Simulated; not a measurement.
# Ba2MnReO6, PBE: a self-consistent calculation at fixed positions

Program: an electronic-structure code (development build), plane waves with its own PAW datasets. The cell is a known structure type with other elements put in, at an estimated volume. It was generated, and needn't be a real material.

## Input

Lengths are in Å, energies in eV and positions fractional. Keys for the starting density, mixing and convergence are left out.

```yaml
crystal:
  lattice:
    - [0.0, 4.164332, 4.164332]
    - [4.164332, 0.0, 4.164332]
    - [4.164332, 4.164332, 0.0]
  atoms:
    - { symbol: Ba, position: [0.25, 0.25, 0.25] }
    - { symbol: Ba, position: [0.75, 0.75, 0.75] }
    - { symbol: Mn, position: [0.5, 0.5, 0.5] }
    - { symbol: Re, position: [0.0, 0.0, 0.0] }
    - { symbol: O, position: [0.75, 0.25, 0.25] }
    - { symbol: O, position: [0.25, 0.75, 0.25] }
    - { symbol: O, position: [0.25, 0.75, 0.75] }
    - { symbol: O, position: [0.75, 0.25, 0.75] }
    - { symbol: O, position: [0.25, 0.25, 0.75] }
    - { symbol: O, position: [0.75, 0.75, 0.25] }
kpoints:
  mp_grid: { grid: [4, 4, 4], shift: [0.0, 0.0, 0.0] }
magnetization:
  spin_polarized: false
scf:
  occupations: { method: fermi_dirac }
  lower_state_search: "off"
hamiltonian:
  pseudopotentials: { kind: paw }
  xc: pbe
basis:
  ecutwfc: 420
```

## Result

- Free energy: -30075.4308 eV per cell, -3007.5431 eV per atom (its zero depends on the PAW datasets)
- Energy extrapolated to zero smearing: -30075.2962 eV per cell
- Valence electrons: 86
- k-points at the start of the run: 8
- Spin: not polarised

Electrons near each atom are the smooth valence density's integral over a sphere (radii in Å: Ba 1.40, Mn 1.40, Re 1.40, O 0.95). The spheres may overlap, only waves up to 11 Å⁻¹ are summed, and the values aren't ionic charges.

| Atom | Electrons |
|---|---|
| Ba 1 | 7.36 |
| Ba 2 | 7.36 |
| Mn 3 | 14.57 |
| Re 4 | 13.59 |
| O 5 | 5.61 |
| O 6 | 5.61 |
| O 7 | 5.61 |
| O 8 | 5.61 |
| O 9 | 5.61 |
| O 10 | 5.61 |

Long-wave Fourier components of the smooth valence density, as its integral over the cell times exp(-iG·r), in electrons:

| h k l | d, Å | Re | Im |
|---|---|---|---|
| 0 0 1 | 4.809 | -1.28 | 0.00 |
| 0 1 0 | 4.809 | -1.28 | 0.00 |
| 1 0 0 | 4.809 | -1.28 | 0.00 |
| 1 1 1 | 4.809 | -1.28 | 0.00 |
| 0 1 1 | 4.164 | 22.0 | 0.00 |
| 1 0 1 | 4.164 | 22.0 | 0.00 |
| 1 1 0 | 4.164 | 22.0 | 0.00 |
| 0 1 -1 | 2.945 | 15.7 | 0.00 |
| 1 0 -1 | 2.945 | 15.7 | 0.00 |
| 1 1 2 | 2.945 | 15.7 | 0.00 |
| 1 2 1 | 2.945 | 15.7 | 0.00 |
| 1 -1 0 | 2.945 | 15.7 | 0.00 |
| 2 1 1 | 2.945 | 15.7 | 0.00 |
| 0 1 2 | 2.511 | -2.63 | 0.00 |

This state isn't known to be the ground state.
